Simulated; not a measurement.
# Ir3Hf, a composed functional: a self-consistent calculation at fixed positions

Program: an electronic-structure code (development build), plane waves with its own PAW datasets. The cell is a known structure type with other elements put in, then strained and with its atoms displaced. It was generated, and needn't be a real material.

## Input

Lengths are in Å, energies in eV and positions fractional. Keys for the starting density, mixing and convergence are left out.

```yaml
crystal:
  lattice:
    - [3.962357, -0.044073, 0.020794]
    - [-0.044073, 3.91978, 0.026899]
    - [0.020794, 0.026899, 3.886122]
  atoms:
    - { symbol: Ir, position: [0.016873, 0.482764, 0.515669] }
    - { symbol: Ir, position: [0.523701, 0.000126, 0.505502] }
    - { symbol: Ir, position: [0.501108, 0.492701, 0.995932] }
    - { symbol: Hf, position: [0.008465, 0.016541, 0.033825] }
kpoints:
  mp_grid: { grid: [3, 3, 3], shift: [0, 0, 0] }
magnetization:
  spin_polarized: false
scf:
  occupations: { method: fermi_dirac }
hamiltonian:
  pseudopotentials: { kind: paw }
  xc:
    exchange: pbe
    correlation: pbe
    exx: [{ coeff: 0.205, omega: 0.55 }, { coeff: 0.091 }]
basis:
  ecutwfc: 420
```

## Result

The hybrid ran on the mesh above. Its free energy and density were then corrected to a 5×5×5 mesh, by adding the change that a PBE run showed between the two meshes.

- Free energy: -51530.9802 eV per cell, -12882.7451 eV per atom (its zero depends on the PAW datasets)
- Valence electrons: 77
- k-points at the start of the run: 14
- Spin: not polarised

Electrons near each atom are the smooth valence density's integral over a sphere (radii in Å: Ir 1.40, Hf 1.40). The spheres may overlap, only waves up to 11 Å⁻¹ are summed, and the values aren't ionic charges.

| Atom | Electrons |
|---|---|
| Ir 1 | 16.25 |
| Ir 2 | 16.23 |
| Ir 3 | 16.23 |
| Hf 4 | 24.39 |

Long-wave Fourier components of the smooth valence density, as its integral over the cell times exp(-iG·r), in electrons:

| h k l | d, Å | Re | Im |
|---|---|---|---|
| 1 0 0 | 3.961 | 7.93 | -0.46 |
| 0 1 0 | 3.919 | 7.85 | -4.02 |
| 0 0 1 | 3.886 | 7.48 | -2.32 |
| 1 -1 0 | 2.818 | 7.61 | 3.76 |
| 1 0 1 | 2.789 | 6.76 | -4.34 |
| 0 1 1 | 2.779 | 6.51 | -5.40 |
| 1 0 -1 | 2.759 | 7.03 | 1.92 |
| 1 1 0 | 2.755 | 7.18 | -0.88 |
| 0 1 -1 | 2.740 | 7.00 | 3.14 |
| 1 -1 -1 | 2.284 | 34.5 | 1.46 |
| 1 -1 1 | 2.279 | 34.4 | -5.87 |
| 1 1 1 | 2.266 | 33.6 | -6.49 |
| 1 1 -1 | 2.229 | 33.9 | 0.75 |
| 2 0 0 | 1.981 | 28.2 | -4.15 |

This state isn't known to be the ground state.
